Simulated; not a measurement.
# N2Br2H8, r2SCAN: a self-consistent calculation at fixed positions

Program: an electronic-structure code (development build), plane waves with its own PAW datasets. The cell is a slab in vacuum. It was generated, and needn't be a real material.

## Input

Lengths are in Å, energies in eV and positions fractional. Keys for the starting density, mixing and convergence are left out.

```yaml
crystal:
  lattice:
    - [4.10054, 0.0, 0.0]
    - [-0.023048, 6.013752, 0.0]
    - [0.0, 0.0, 14.386334]
  atoms:
    - { symbol: "N", position: [0.048918, 0.997677, 0.22799] }
    - { symbol: "N", position: [0.993708, 0.487762, 0.027203] }
    - { symbol: Br, position: [0.480453, 0.004378, 0.02767] }
    - { symbol: Br, position: [0.567888, 0.518348, 0.225054] }
    - { symbol: H, position: [0.162204, 0.009968, 0.294147] }
    - { symbol: H, position: [0.156218, 0.357504, 0.029982] }
    - { symbol: H, position: [0.184946, 0.997833, 0.171692] }
    - { symbol: H, position: [0.150725, 0.649872, 0.027575] }
    - { symbol: H, position: [0.891838, 0.50402, 0.370268] }
    - { symbol: H, position: [0.870891, 0.862206, 0.23622] }
    - { symbol: H, position: [0.863294, 0.500653, 0.08712] }
    - { symbol: H, position: [0.835669, 0.160814, 0.220923] }
kpoints:
  mp_grid: { grid: [5, 3, 1], shift: [0.0, 0.5, 0.0] }
magnetization:
  spin_polarized: false
scf:
  occupations: { method: gaussian, width: 0.1895 }
hamiltonian:
  pseudopotentials: { kind: paw }
  xc: r2scan
basis:
  ecutwfc: 500
```

## Result

- Free energy: -6482.1085 eV per cell, -540.1757 eV per atom (its zero depends on the PAW datasets)
- Energy extrapolated to zero smearing: -6482.0462 eV per cell
- Valence electrons: 32
- k-points at the start of the run: 8
- Spin: not polarised

Electrons near each atom are the smooth valence density's integral over a sphere (radii in Å: N 1.02, Br 1.40, H 0.66). The spheres may overlap, only waves up to 11 Å⁻¹ are summed, and the values aren't ionic charges.

| Atom | Electrons |
|---|---|
| N 1 | 5.40 |
| N 2 | 5.24 |
| Br 3 | 5.95 |
| Br 4 | 5.92 |
| H 5 | 0.86 |
| H 6 | 0.93 |
| H 7 | 0.99 |
| H 8 | 0.73 |
| H 9 | 0.42 |
| H 10 | 0.80 |
| H 11 | 0.97 |
| H 12 | 0.55 |

Long-wave Fourier components of the smooth valence density, as its integral over the cell times exp(-iG·r), in electrons:

| h k l | d, Å | Re | Im |
|---|---|---|---|
| 0 0 1 | 14.386 | 15.9 | -18.6 |
| 0 0 2 | 7.193 | -0.83 | -7.98 |
| 0 1 0 | 6.014 | -0.30 | 0.15 |
| 0 1 1 | 5.548 | 0.50 | -0.71 |
| 0 1 -1 | 5.548 | -0.54 | -0.14 |
| 0 0 3 | 4.795 | 5.25 | 3.63 |
| 0 1 2 | 4.614 | -1.98 | -1.24 |
| 0 1 -2 | 4.614 | -1.81 | -0.64 |
| 1 0 0 | 4.101 | 2.94 | 0.00 |
| 1 0 1 | 3.943 | 1.51 | -3.24 |
| 1 0 -1 | 3.943 | -0.04 | 0.95 |
| 0 1 3 | 3.749 | -2.20 | 2.18 |
| 0 1 -3 | 3.749 | -0.90 | -3.06 |
| 0 0 4 | 3.597 | 13.2 | -1.53 |

This state isn't known to be the ground state.
